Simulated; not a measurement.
# Pt2Si2Nd, r2SCAN +U: a self-consistent calculation at fixed positions

Program: an electronic-structure code (development build), plane waves with its own PAW datasets. The cell is strained, with displaced atoms. It was generated, and needn't be a real material.

## Input

Lengths are in Å, energies in eV and positions fractional. Keys for the starting density, mixing and convergence are left out.

```yaml
crystal:
  lattice:
    - [-0.028763, 4.09458, 0.056481]
    - [4.146904, -0.028763, -0.031826]
    - [2.095838, 1.967657, -4.831411]
  atoms:
    - { symbol: Pt, position: [0.749729, 0.259665, 0.489635] }
    - { symbol: Pt, position: [0.244172, 0.755802, 0.517348] }
    - { symbol: Si, position: [0.391844, 0.37237, 0.244693] }
    - { symbol: Si, position: [0.641251, 0.636579, 0.73626] }
    - { symbol: Nd, position: [0.991483, 0.00179, 0.992255], spin: 3.0 }
kpoints:
  mp_grid: { grid: [5, 5, 4], shift: [0.5, 0.5, 0.0] }
magnetization:
  spin_polarized: true
scf:
  occupations: { method: fermi_dirac }
hamiltonian:
  pseudopotentials: { kind: paw }
  xc: r2scan
  hubbard: { projectors: atomic, sites: [{ species: Nd, l: f, u_eff: 7.47 }] }
basis:
  ecutwfc: 500
```

## Result

- Free energy: -33701.1946 eV per cell, -6740.2389 eV per atom (its zero depends on the PAW datasets)
- Energy extrapolated to zero smearing: -33701.1490 eV per cell
- Valence electrons: 58
- k-points at the start of the run: 51
- Spin: collinear
- Total spin moment of the cell: about 3.2 μB

Electrons near each atom are the smooth valence density's integral over a sphere (radii in Å: Pt 1.40, Si 1.40, Nd 1.40). The spheres may overlap, only waves up to 11 Å⁻¹ are summed, and the values aren't ionic charges. The spin moments are the program's own, from other spheres that don't overlap.

| Atom | Electrons | Spin moment, μB |
|---|---|---|
| Pt 1 | 17.49 | 0.02 |
| Pt 2 | 17.49 | 0.03 |
| Si 3 | 4.02 | 0.00 |
| Si 4 | 4.21 | 0.00 |
| Nd 5 | 11.53 | 3.05 |

Eigenvalues of the Hubbard occupation matrices (spin up; spin down):

- Nd 5 4f: 0.01 0.01 0.01 0.01 1.00 1.00 1.00; 0.00 0.01 0.01 0.01 0.01 0.01 0.01

Long-wave Fourier components of the smooth valence density, as the integral over the cell of the density times exp(-iG·r), in electrons:

| h k l | d, Å | Re | Im |
|---|---|---|---|
| 0 0 1 | 4.842 | -19.3 | 1.14 |
| 0 1 1 | 3.832 | 3.78 | 0.38 |
| 1 0 0 | 3.807 | 6.24 | 0.74 |
| 0 1 0 | 3.791 | 5.57 | 0.00 |
| 1 0 1 | 3.734 | 7.57 | 0.95 |
| 1 -1 0 | 2.933 | -13.1 | -1.23 |
| 1 1 1 | 2.893 | -13.0 | 1.49 |
| 1 0 -1 | 2.569 | 4.08 | -0.20 |
| 0 1 2 | 2.566 | 8.99 | 0.24 |
| 1 -1 -1 | 2.543 | 23.2 | 1.72 |
| 0 1 -1 | 2.529 | 7.68 | -0.42 |
| 1 0 2 | 2.502 | 2.84 | 0.82 |
| 1 1 0 | 2.493 | 22.6 | -0.31 |
| 1 -1 1 | 2.476 | 22.3 | 1.38 |

This state isn't known to be the ground state. An open f shell has many self-consistent states, and a run often ends in a higher one.
